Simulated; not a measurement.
# Br2F7ORb2, r2SCAN: a self-consistent calculation at fixed positions

Program: an electronic-structure code (development build), plane waves with its own PAW datasets. The cell is a crystal's, with a point defect. It was generated, and needn't be a real material.

## Input

Lengths are in Å, energies in eV and positions fractional. Keys for the starting density, mixing and convergence are left out.

```yaml
crystal:
  lattice:
    - [-0.044177, 6.184958, 0.0285]
    - [6.164911, -0.044177, 0.007845]
    - [3.053271, 3.044612, -5.566237]
  atoms:
    - { symbol: Br, position: [0.506484, 0.001534, 0.000493] }
    - { symbol: Br, position: [0.000298, 0.516265, 0.996955] }
    - { symbol: F, position: [0.76238, 0.264329, 0.768526] }
    - { symbol: F, position: [0.26897, 0.45789, 0.764926] }
    - { symbol: F, position: [0.469416, 0.965217, 0.764512] }
    - { symbol: F, position: [0.967888, 0.770457, 0.762422] }
    - { symbol: F, position: [0.731833, 0.528203, 0.236866] }
    - { symbol: F, position: [0.231914, 0.733678, 0.23899] }
    - { symbol: F, position: [0.038038, 0.240301, 0.229688] }
    - { symbol: O, position: [0.53457, 0.035428, 0.230968] }
    - { symbol: Rb, position: [0.99792, 0.994553, 0.005707] }
    - { symbol: Rb, position: [0.507217, 0.495297, 0.001063] }
kpoints:
  mp_grid: { grid: [4, 4, 3], shift: [0.5, 0.5, 0.0] }
magnetization:
  spin_polarized: false
scf:
  occupations: { method: fermi_dirac }
  lower_state_search: "off"
hamiltonian:
  pseudopotentials: { kind: paw }
  xc: r2scan
basis:
  ecutwfc: 500
```

## Result

- Free energy: -18370.1640 eV per cell, -1530.8470 eV per atom (its zero depends on the PAW datasets)
- Energy extrapolated to zero smearing: -18370.0923 eV per cell
- Valence electrons: 87
- k-points at the start of the run: 24
- Spin: not polarised

Electrons near each atom are the smooth valence density's integral over a sphere (radii in Å: Br 1.40, F 0.96, O 0.95, Rb 1.40). The spheres may overlap, only waves up to 11 Å⁻¹ are summed, and the values aren't ionic charges.

| Atom | Electrons |
|---|---|
| Br 1 | 7.25 |
| Br 2 | 7.02 |
| F 3 | 6.75 |
| F 4 | 6.69 |
| F 5 | 6.73 |
| F 6 | 6.74 |
| F 7 | 6.73 |
| F 8 | 6.72 |
| F 9 | 6.72 |
| O 10 | 5.54 |
| Rb 11 | 7.58 |
| Rb 12 | 7.58 |

Long-wave Fourier components of the smooth valence density, as its integral over the cell times exp(-iG·r), in electrons:

| h k l | d, Å | Re | Im |
|---|---|---|---|
| 0 0 1 | 5.584 | 28.7 | 0.80 |
| 1 0 0 | 5.432 | 0.66 | 0.23 |
| 0 1 0 | 5.403 | -0.97 | 0.07 |
| 0 1 1 | 5.391 | 0.30 | 1.08 |
| 1 0 1 | 5.389 | -0.29 | -0.58 |
| 1 -1 0 | 4.397 | -12.5 | -0.93 |
| 1 1 1 | 4.335 | -14.2 | -0.63 |
| 1 -1 -1 | 3.463 | 2.12 | 0.18 |
| 1 -1 1 | 3.447 | 1.91 | -0.94 |
| 1 1 0 | 3.438 | 2.66 | 0.63 |
| 1 1 2 | 3.410 | 1.41 | 0.70 |
| 1 0 -1 | 3.203 | 0.51 | 1.89 |
| 0 1 -1 | 3.191 | -0.21 | -1.72 |
| 0 1 2 | 3.183 | 0.75 | -0.21 |

This state isn't known to be the ground state.
